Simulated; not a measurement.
# Sc2Si2Tb2, PBE +U: a self-consistent calculation at fixed positions

Program: an electronic-structure code (development build), plane waves with its own PAW datasets. The cell is a known structure type with other elements put in, then strained and with its atoms displaced. It was generated, and needn't be a real material.

## Input

Lengths are in Å, energies in eV and positions fractional. Keys for the starting density, mixing and convergence are left out.

```yaml
crystal:
  lattice:
    - [4.091787, 0.027228, -0.04669]
    - [0.027228, 4.291799, 0.031267]
    - [-0.087875, 0.058848, 8.121577]
  atoms:
    - { symbol: Sc, position: [0.666151, 0.261507, 0.99302] }
    - { symbol: Sc, position: [0.192246, 0.80303, 0.019399] }
    - { symbol: Si, position: [0.260677, 0.246755, 0.284472] }
    - { symbol: Si, position: [0.664602, 0.792905, 0.772842] }
    - { symbol: Tb, position: [0.297289, 0.222894, 0.684776] }
    - { symbol: Tb, position: [0.746413, 0.737942, 0.348423] }
kpoints:
  mp_grid: { grid: [5, 4, 3], shift: [0.5, 0.5, 0.5] }
magnetization:
  spin_polarized: true
scf:
  occupations: { method: fermi_dirac }
hamiltonian:
  pseudopotentials: { kind: paw }
  xc: pbe
  hubbard:
    projectors: all-electron-ortho-atomic
    sites: [{ species: Tb, l: f, u_eff: 5.87 }]
basis:
  ecutwfc: 420
```

## Result

- Free energy: -25432.1498 eV per cell, -4238.6916 eV per atom (its zero depends on the PAW datasets)
- Energy extrapolated to zero smearing: -25432.0589 eV per cell
- Valence electrons: 68
- k-points at the start of the run: 30
- Spin: collinear
- Total spin moment of the cell: about 13.0 μB

Electrons near each atom are the smooth valence density's integral over a sphere (radii in Å: Sc 1.40, Si 1.40, Tb 1.40). The spheres may overlap, only waves up to 11 Å⁻¹ are summed, and the values aren't ionic charges. The spin moments are the program's own, from other spheres that don't overlap.

| Atom | Electrons | Spin moment, μB |
|---|---|---|
| Sc 1 | 9.67 | 0.06 |
| Sc 2 | 9.62 | 0.07 |
| Si 3 | 3.25 | -0.04 |
| Si 4 | 3.50 | -0.03 |
| Tb 5 | 16.83 | 6.04 |
| Tb 6 | 16.65 | 6.14 |

Long-wave Fourier components of the smooth valence density, as its integral over the cell times exp(-iG·r), in electrons:

| h k l | d, Å | Re | Im |
|---|---|---|---|
| 0 0 1 | 8.119 | 2.72 | 1.06 |
| 0 1 0 | 4.291 | 4.14 | -0.40 |
| 1 0 0 | 4.091 | -6.92 | -0.29 |
| 0 0 2 | 4.060 | -2.69 | 3.33 |
| 0 1 1 | 3.817 | 22.4 | 0.83 |
| 0 1 -1 | 3.771 | -18.9 | -5.34 |
| 1 0 -1 | 3.687 | -17.5 | 2.14 |
| 1 0 1 | 3.621 | 18.4 | -7.02 |
| 1 1 0 | 2.981 | -13.0 | 3.00 |
| 0 1 2 | 2.971 | -16.5 | 0.72 |
| 1 -1 0 | 2.942 | 13.1 | -12.4 |
| 0 1 -2 | 2.928 | 16.7 | 5.99 |
| 1 0 -2 | 2.914 | 22.0 | 2.18 |
| 1 0 2 | 2.850 | -17.7 | 4.56 |

This state isn't known to be the ground state. An open f shell has many self-consistent states, and a run often ends in a higher one.
